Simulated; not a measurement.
# Na2Ba4Re2O12, PBE: a self-consistent calculation at fixed positions

Program: an electronic-structure code (development build), plane waves with its own PAW datasets. The cell is a slab in vacuum. It was generated, and needn't be a real material.

## Input

Lengths are in Å, energies in eV and positions fractional. Keys for the starting density, mixing and convergence are left out.

```yaml
crystal:
  lattice:
    - [5.777253, 0.0, 0.0]
    - [-0.032159, 8.220524, 0.0]
    - [0.0, 0.0, 20.69598758]
  atoms:
    - { symbol: Na, position: [0.887524, 0.388048, 0.3885668] }
    - { symbol: Na, position: [0.405578, 0.888437, 0.52729168] }
    - { symbol: Ba, position: [0.380856, 0.128504, 0.3922681] }
    - { symbol: Ba, position: [0.891923, 0.634847, 0.53102328] }
    - { symbol: Ba, position: [0.402058, 0.626437, 0.39330348] }
    - { symbol: Ba, position: [0.906759, 0.142801, 0.53158979] }
    - { symbol: Re, position: [0.892187, 0.886914, 0.39146251] }
    - { symbol: Re, position: [0.391713, 0.384686, 0.52982375] }
    - { symbol: O, position: [0.61732, 0.386541, 0.4668807] }
    - { symbol: O, position: [0.124476, 0.881322, 0.6114332] }
    - { symbol: O, position: [0.879988, 0.124466, 0.39252905] }
    - { symbol: O, position: [0.391645, 0.616284, 0.53181539] }
    - { symbol: O, position: [0.657457, 0.899503, 0.45610763] }
    - { symbol: O, position: [0.167921, 0.384948, 0.59234169] }
    - { symbol: O, position: [0.892202, 0.661878, 0.39041534] }
    - { symbol: O, position: [0.395486, 0.161415, 0.53240295] }
    - { symbol: O, position: [0.106641, 0.887351, 0.45316141] }
    - { symbol: O, position: [0.627384, 0.397077, 0.59168595] }
    - { symbol: O, position: [0.152251, 0.391022, 0.47180846] }
    - { symbol: O, position: [0.677558, 0.887621, 0.60832031] }
kpoints:
  mp_grid: { grid: [3, 3, 1], shift: [0.5, 0.5, 0.0] }
magnetization:
  spin_polarized: false
scf:
  occupations: { method: fermi_dirac }
hamiltonian:
  pseudopotentials: { kind: paw }
  xc: pbe
basis:
  ecutwfc: 420
```

## Result

- Free energy: -55315.4528 eV per cell, -2765.7726 eV per atom (its zero depends on the PAW datasets)
- Energy extrapolated to zero smearing: -55315.1566 eV per cell
- Valence electrons: 160
- k-points at the start of the run: 5
- Spin: not polarised

Electrons near each atom are the smooth valence density's integral over a sphere (radii in Å: Na 1.40, Ba 1.40, Re 1.40, O 0.95). The spheres may overlap, only waves up to 11 Å⁻¹ are summed, and the values aren't ionic charges.

| Atom | Electrons |
|---|---|
| Na 1 | 8.56 |
| Na 2 | 8.71 |
| Ba 3 | 7.36 |
| Ba 4 | 7.36 |
| Ba 5 | 7.36 |
| Ba 6 | 7.36 |
| Re 7 | 14.57 |
| Re 8 | 15.43 |
| O 9 | 5.78 |
| O 10 | 5.23 |
| O 11 | 5.65 |
| O 12 | 5.68 |
| O 13 | 5.66 |
| O 14 | 5.65 |
| O 15 | 5.71 |
| O 16 | 5.73 |
| O 17 | 5.75 |
| O 18 | 5.62 |
| O 19 | 5.79 |
| O 20 | 5.24 |

Long-wave Fourier components of the smooth valence density, as its integral over the cell times exp(-iG·r), in electrons:

| h k l | d, Å | Re | Im |
|---|---|---|---|
| 0 0 1 | 20.696 | -139 | -15.2 |
| 0 0 2 | 10.348 | 87.2 | 19.7 |
| 0 1 0 | 8.220 | -0.35 | -0.46 |
| 0 1 1 | 7.640 | 5.42 | -2.27 |
| 0 1 -1 | 7.640 | -1.18 | 6.42 |
| 0 0 3 | 6.899 | -28.3 | -10.5 |
| 0 1 2 | 6.437 | -11.8 | 1.89 |
| 0 1 -2 | 6.437 | -0.29 | -13.2 |
| 1 0 0 | 5.777 | 0.59 | 1.39 |
| 1 0 1 | 5.564 | 12.3 | -9.79 |
| 1 0 -1 | 5.564 | -6.87 | 12.3 |
| 0 1 3 | 5.284 | 16.2 | -0.63 |
| 0 1 -3 | 5.284 | 2.11 | 17.6 |
| 0 0 4 | 5.174 | -13.5 | -6.73 |

This state isn't known to be the ground state.
